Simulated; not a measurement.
# MgCl2O2H4, revPBE0: a self-consistent calculation at fixed positions

Program: an electronic-structure code (development build), plane waves with its own PAW datasets. The cell comes from a database entry, at a slightly scaled volume.

## Input

Lengths are in Å, energies in eV and positions fractional. Keys for the starting density, mixing and convergence are left out.

```yaml
crystal:
  lattice:
    - [3.700921, 4.28243, 0.0]
    - [3.700921, -4.28243, 0.0]
    - [0.569268, 0.0, -3.610534]
  atoms:
    - { symbol: Mg, position: [0.0, 0.0, 0.0] }
    - { symbol: Cl, position: [0.2441, 0.2441, 0.4297] }
    - { symbol: Cl, position: [0.7559, 0.7559, 0.5703] }
    - { symbol: O, position: [0.2363, 0.7637, 0.0] }
    - { symbol: O, position: [0.7637, 0.2363, 0.0] }
    - { symbol: H, position: [0.390414, 0.770499, 0.852232] }
    - { symbol: H, position: [0.229501, 0.609586, 0.147768] }
    - { symbol: H, position: [0.609586, 0.229501, 0.147768] }
    - { symbol: H, position: [0.770499, 0.390414, 0.852232] }
kpoints:
  mp_grid: { grid: [2, 2, 4], shift: [0, 0, 0] }
magnetization:
  spin_polarized: false
scf:
  occupations: { method: fermi_dirac }
hamiltonian:
  pseudopotentials: { kind: paw }
  xc: revpbe0
basis:
  ecutwfc: 420
```

## Result

The hybrid ran on the mesh above. Its free energy and density were then corrected to a 3×3×5 mesh, by adding the change that a revPBE run showed between the two meshes.

- Free energy: -5298.3246 eV per cell, -588.7027 eV per atom (its zero depends on the PAW datasets)
- Valence electrons: 40
- k-points at the start of the run: 9
- Spin: not polarised

Electrons near each atom are the smooth valence density's integral over a sphere (radii in Å: Mg 1.40, Cl 1.28, O 0.95, H 0.66). The spheres may overlap, only waves up to 11 Å⁻¹ are summed, and the values aren't ionic charges.

| Atom | Electrons |
|---|---|
| Mg 1 | 9.18 |
| Cl 2 | 6.30 |
| Cl 3 | 6.30 |
| O 4 | 6.06 |
| O 5 | 6.06 |
| H 6 | 1.04 |
| H 7 | 1.04 |
| H 8 | 1.04 |
| H 9 | 1.04 |

Long-wave Fourier components of the smooth valence density, as its integral over the cell times exp(-iG·r), in electrons:

| h k l | d, Å | Re | Im |
|---|---|---|---|
| 0 1 0 | 5.561 | 9.05 | 0.00 |
| 1 0 0 | 5.561 | 9.05 | 0.00 |
| 1 -1 0 | 4.282 | 5.75 | 0.00 |
| 1 1 0 | 3.656 | 9.95 | 0.00 |
| 0 0 1 | 3.611 | 10.9 | 0.00 |
| 0 1 1 | 3.207 | 3.75 | 0.00 |
| 1 0 1 | 3.207 | 3.75 | 0.00 |
| 0 1 -1 | 2.877 | 10.2 | 0.00 |
| 1 0 -1 | 2.877 | 10.2 | 0.00 |
| 1 1 1 | 2.796 | 22.7 | 0.00 |
| 0 2 0 | 2.780 | -8.75 | 0.00 |
| 2 0 0 | 2.780 | -8.75 | 0.00 |
| 1 -1 1 | 2.760 | -8.14 | 0.00 |
| 1 -1 -1 | 2.760 | -8.14 | 0.00 |

This state isn't known to be the ground state.
